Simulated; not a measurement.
# Fe4O8Ag4, PBE +U: a self-consistent calculation at fixed positions

Program: an electronic-structure code (development build), plane waves with its own PAW datasets. The cell matches entry 2105341 of the Crystallography Open Database, at 0.988 times its volume per atom.

## Input

Lengths are in Å, energies in eV and positions fractional. Keys for the starting density, mixing and convergence are left out.

```yaml
crystal:
  lattice:
    - [1.51351448, 2.62148278, 0.0]
    - [-1.51351448, 2.62148278, 12.34617438]
    - [3.02702896, 0.0, 12.34617438]
  atoms:
    - { symbol: Fe, position: [0.0, 0.0, 0.0] }
    - { symbol: Fe, position: [0.5, 0.5, 0.5] }
    - { symbol: Fe, position: [0.25, 0.75, 0.75] }
    - { symbol: Fe, position: [0.75, 0.25, 0.25] }
    - { symbol: O, position: [0.45835, 0.20835, 0.87495] }
    - { symbol: O, position: [0.95835, 0.70835, 0.37495] }
    - { symbol: O, position: [0.2083, 0.125, 0.4583] }
    - { symbol: O, position: [0.7083, 0.625, 0.9583] }
    - { symbol: O, position: [0.29165, 0.37505, 0.04165] }
    - { symbol: O, position: [0.79165, 0.87505, 0.54165] }
    - { symbol: O, position: [0.0417, 0.2917, 0.625] }
    - { symbol: O, position: [0.5417, 0.7917, 0.125] }
    - { symbol: Ag, position: [0.375, 0.2917, 0.9583] }
    - { symbol: Ag, position: [0.875, 0.7917, 0.4583] }
    - { symbol: Ag, position: [0.12495, 0.20835, 0.54165] }
    - { symbol: Ag, position: [0.62495, 0.70835, 0.04165] }
kpoints:
  mp_grid: { grid: [6, 4, 4], shift: [0.5, 0.5, 0.5] }
magnetization:
  spin_polarized: true
scf:
  occupations: { method: fermi_dirac, width: 0.0428 }
hamiltonian:
  pseudopotentials: { kind: paw }
  xc: pbe
  hubbard:
    projectors: all-electron-ortho-atomic
    sites: [{ species: Fe, l: d, u_eff: 4.79 }]
basis:
  ecutwfc: 420
```

## Result

- Free energy: -52809.2793 eV per cell, -3300.5800 eV per atom (its zero depends on the PAW datasets)
- Energy extrapolated to zero smearing: -52809.2793 eV per cell
- Valence electrons: 188
- k-points at the start of the run: 48 (the crystal's symmetry wasn't imposed)
- Spin: collinear
- Total spin moment of the cell: about 0.0 μB

Electrons near each atom are the smooth valence density's integral over a sphere (radii in Å: Fe 1.40, O 0.95, Ag 1.40). The spheres may overlap, only waves up to 11 Å⁻¹ are summed, and the values aren't ionic charges. The spin moments are the program's own, from other spheres that don't overlap.

| Atom | Electrons | Spin moment, μB |
|---|---|---|
| Fe 1 | 15.76 | 3.93 |
| Fe 2 | 15.76 | -3.93 |
| Fe 3 | 15.76 | 3.93 |
| Fe 4 | 15.76 | -3.93 |
| O 5 | 5.73 | 0.09 |
| O 6 | 5.73 | -0.09 |
| O 7 | 5.73 | -0.09 |
| O 8 | 5.73 | 0.09 |
| O 9 | 5.73 | -0.09 |
| O 10 | 5.73 | 0.09 |
| O 11 | 5.73 | -0.09 |
| O 12 | 5.73 | 0.09 |
| Ag 13 | 18.17 | 0.00 |
| Ag 14 | 18.17 | 0.00 |
| Ag 15 | 18.17 | 0.00 |
| Ag 16 | 18.17 | 0.00 |

Long-wave Fourier components of the smooth valence density, as its integral over the cell times exp(-iG·r), in electrons:

| h k l | d, Å | Re | Im |
|---|---|---|---|
| 0 2 2 | 6.173 | 11.9 | 0.00 |
| 0 4 4 | 3.087 | 78.8 | 0.00 |
| 0 1 -1 | 2.622 | 2.27 | 0.01 |
| 1 0 1 | 2.622 | 2.27 | -0.01 |
| 1 1 0 | 2.622 | 2.28 | 0.00 |
| 0 0 2 | 2.564 | 52.1 | 0.02 |
| 1 -1 0 | 2.564 | 52.1 | 0.02 |
| 0 2 0 | 2.564 | -52.1 | 0.02 |
| 1 1 2 | 2.564 | -52.1 | -0.01 |
| 1 0 -1 | 2.564 | -52.1 | 0.00 |
| 1 2 1 | 2.564 | 52.1 | 0.00 |
| 0 1 3 | 2.413 | 52.2 | 0.00 |
| 1 2 3 | 2.413 | 52.2 | 0.01 |
| 1 -2 -1 | 2.413 | 52.2 | 0.00 |

This state isn't known to be the ground state.
